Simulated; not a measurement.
# MgO2H2B2Ru3Sm, r2SCAN: a self-consistent calculation at fixed positions

Program: an electronic-structure code (development build), plane waves with its own PAW datasets. The cell is a stack of two films. It was generated, and needn't be a real material.

## Input

Lengths are in Å, energies in eV and positions fractional. Keys for the starting density, mixing and convergence are left out.

```yaml
crystal:
  lattice:
    - [3.043967, 0.009978, -0.071564]
    - [0.016731, 5.10994, -0.003247]
    - [-0.194897, -0.005274, 8.404804]
  atoms:
    - { symbol: Mg, position: [0.681059, 0.34398, 0.155667] }
    - { symbol: O, position: [0.182002, 0.569623, 0.051124] }
    - { symbol: O, position: [0.191051, 0.126099, 0.254491] }
    - { symbol: H, position: [0.193412, 0.759053, 0.051884] }
    - { symbol: H, position: [0.191871, 0.940192, 0.256412] }
    - { symbol: B, position: [0.271578, 0.134549, 0.501603] }
    - { symbol: B, position: [0.254559, 0.13594, 0.899949] }
    - { symbol: Ru, position: [0.763286, 0.13074, 0.698365] }
    - { symbol: Ru, position: [0.761124, 0.384471, 0.398935] }
    - { symbol: Ru, position: [0.762571, 0.893903, 0.398438] }
    - { symbol: Sm, position: [0.272436, 0.632109, 0.702426] }
kpoints:
  mp_grid: { grid: [6, 4, 2], shift: [0.5, 0.0, 0.5] }
magnetization:
  spin_polarized: false
scf:
  occupations: { method: gaussian, width: 0.0863 }
  lower_state_search: "off"
hamiltonian:
  pseudopotentials: { kind: paw }
  xc: r2scan
basis:
  ecutwfc: 500
```

## Result

- Free energy: -29327.6963 eV per cell, -2666.1542 eV per atom (its zero depends on the PAW datasets)
- Energy extrapolated to zero smearing: -29327.6726 eV per cell
- Valence electrons: 94
- k-points at the start of the run: 24
- Spin: not polarised

Electrons near each atom are the smooth valence density's integral over a sphere (radii in Å: Mg 1.40, O 0.95, H 0.66, B 1.15, Ru 1.40, Sm 1.40). The spheres may overlap, only waves up to 11 Å⁻¹ are summed, and the values aren't ionic charges.

| Atom | Electrons |
|---|---|
| Mg 1 | 10.05 |
| O 2 | 5.86 |
| O 3 | 5.98 |
| H 4 | 1.05 |
| H 5 | 1.16 |
| B 6 | 3.23 |
| B 7 | 2.37 |
| Ru 8 | 15.38 |
| Ru 9 | 15.63 |
| Ru 10 | 15.53 |
| Sm 11 | 13.81 |

Long-wave Fourier components of the smooth valence density, as its integral over the cell times exp(-iG·r), in electrons:

| h k l | d, Å | Re | Im |
|---|---|---|---|
| 0 0 1 | 8.398 | -22.1 | -4.65 |
| 0 1 0 | 5.110 | -1.16 | -12.0 |
| 0 1 -1 | 4.367 | -1.30 | -1.98 |
| 0 1 1 | 4.363 | -15.1 | 2.50 |
| 0 0 2 | 4.199 | -13.2 | 0.67 |
| 0 1 -2 | 3.246 | -1.57 | -0.92 |
| 0 1 2 | 3.243 | -7.76 | 13.4 |
| 1 0 0 | 3.041 | 1.71 | 15.2 |
| 1 0 -1 | 2.903 | -10.9 | -14.7 |
| 1 0 1 | 2.818 | 9.30 | -16.5 |
| 0 0 3 | 2.799 | 14.5 | -26.8 |
| 1 1 0 | 2.621 | 17.4 | 7.74 |
| 1 -1 0 | 2.606 | -12.7 | 5.39 |
| 0 2 0 | 2.555 | 1.43 | -1.64 |

This state isn't known to be the ground state.
